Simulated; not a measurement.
# RhO2Li, PBE +U with spin-orbit coupling: a self-consistent calculation at fixed positions

Program: an electronic-structure code (development build), plane waves with its own PAW datasets. The cell is a crystal's, with a point defect. It was generated, and needn't be a real material.

## Input

Lengths are in Å, energies in eV and positions fractional. Keys for the starting density, mixing and convergence are left out.

```yaml
crystal:
  lattice:
    - [3.046579, 0.009676, -0.007762]
    - [-1.514909, 2.635953, 0.014625]
    - [-1.532747, 0.895007, 4.831882]
  atoms:
    - { symbol: Rh, position: [0.999374, 0.99893, 0.020712], spin: 1, spin_axis: [-0.29776, 0.17387, 0.93867] }
    - { symbol: O, position: [0.558758, 0.536727, 0.518179] }
    - { symbol: Li, position: [0.234316, 0.718246, 0.761297] }
    - { symbol: O, position: [0.754767, 0.222265, 0.229287] }
kpoints:
  mp_grid: { grid: [7, 7, 4], shift: [0.5, 0.5, 0.0] }
magnetization:
  noncollinear: true
  spin_orbit: true
scf:
  occupations: { method: gaussian, width: 0.0223 }
hamiltonian:
  pseudopotentials: { kind: paw_fr }
  xc: pbe
  hubbard:
    projectors: all-electron-ortho-atomic
    sites: [{ species: Rh, l: d, u: 4.5, j: 0.85 }]
basis:
  ecutwfc: 420
```

## Result

- Free energy: -7734.9937 eV per cell, -1933.7484 eV per atom (its zero depends on the PAW datasets)
- Energy extrapolated to zero smearing: -7734.9935 eV per cell
- Valence electrons: 32
- k-points at the start of the run: 196
- Spin: spinor wavefunctions
- Total spin moment of the cell: about (-0.1, 0.1, -0.3) μB

Electrons near each atom are the smooth valence density's integral over a sphere (radii in Å: Rh 1.40, O 0.95, Li 1.40). The spheres may overlap, only waves up to 11 Å⁻¹ are summed, and the values aren't ionic charges. The spin moments are the program's own, under a smooth weight round each atom that overlaps its neighbours', so an atom can show some of a neighbour's spin and they needn't add up to the total.

| Atom | Electrons | Spin moment (x, y, z), μB |
|---|---|---|
| Rh 1 | 16.58 | 0.11, -0.14, 0.41 |
| O 2 | 5.35 | -0.20, 0.19, -0.65 |
| Li 3 | 4.22 | 0.02, -0.03, 0.07 |
| O 4 | 5.54 | -0.06, 0.04, -0.15 |

Eigenvalues of the Hubbard occupation matrices (spin and orbital together):

- Rh 1 4d: 0.36 0.46 0.71 0.87 0.92 0.94 0.95 0.96 0.96 0.97

Long-wave Fourier components of the smooth valence density, as the integral over the cell of the density times exp(-iG·r), in electrons:

| h k l | d, Å | Re | Im |
|---|---|---|---|
| 0 0 1 | 4.824 | 9.28 | -4.05 |
| 1 0 0 | 2.603 | 6.05 | 3.65 |
| 0 1 0 | 2.594 | 5.78 | -1.22 |
| 1 -1 -1 | 2.593 | 4.21 | -0.68 |
| 0 1 1 | 2.487 | 7.20 | -3.74 |
| 1 0 -1 | 2.486 | 7.17 | 0.57 |
| 1 -1 0 | 2.466 | 7.29 | 0.40 |
| 0 0 2 | 2.412 | 6.83 | -3.78 |
| 1 -1 -2 | 2.137 | 14.7 | 0.82 |
| 1 0 1 | 2.136 | 14.8 | -2.04 |
| 0 1 -1 | 2.125 | 15.1 | 1.19 |
| 0 1 2 | 1.959 | 2.76 | 0.72 |
| 1 0 -2 | 1.953 | 2.34 | 0.78 |
| 1 -1 1 | 1.939 | 3.64 | 1.26 |

This state isn't known to be the ground state.
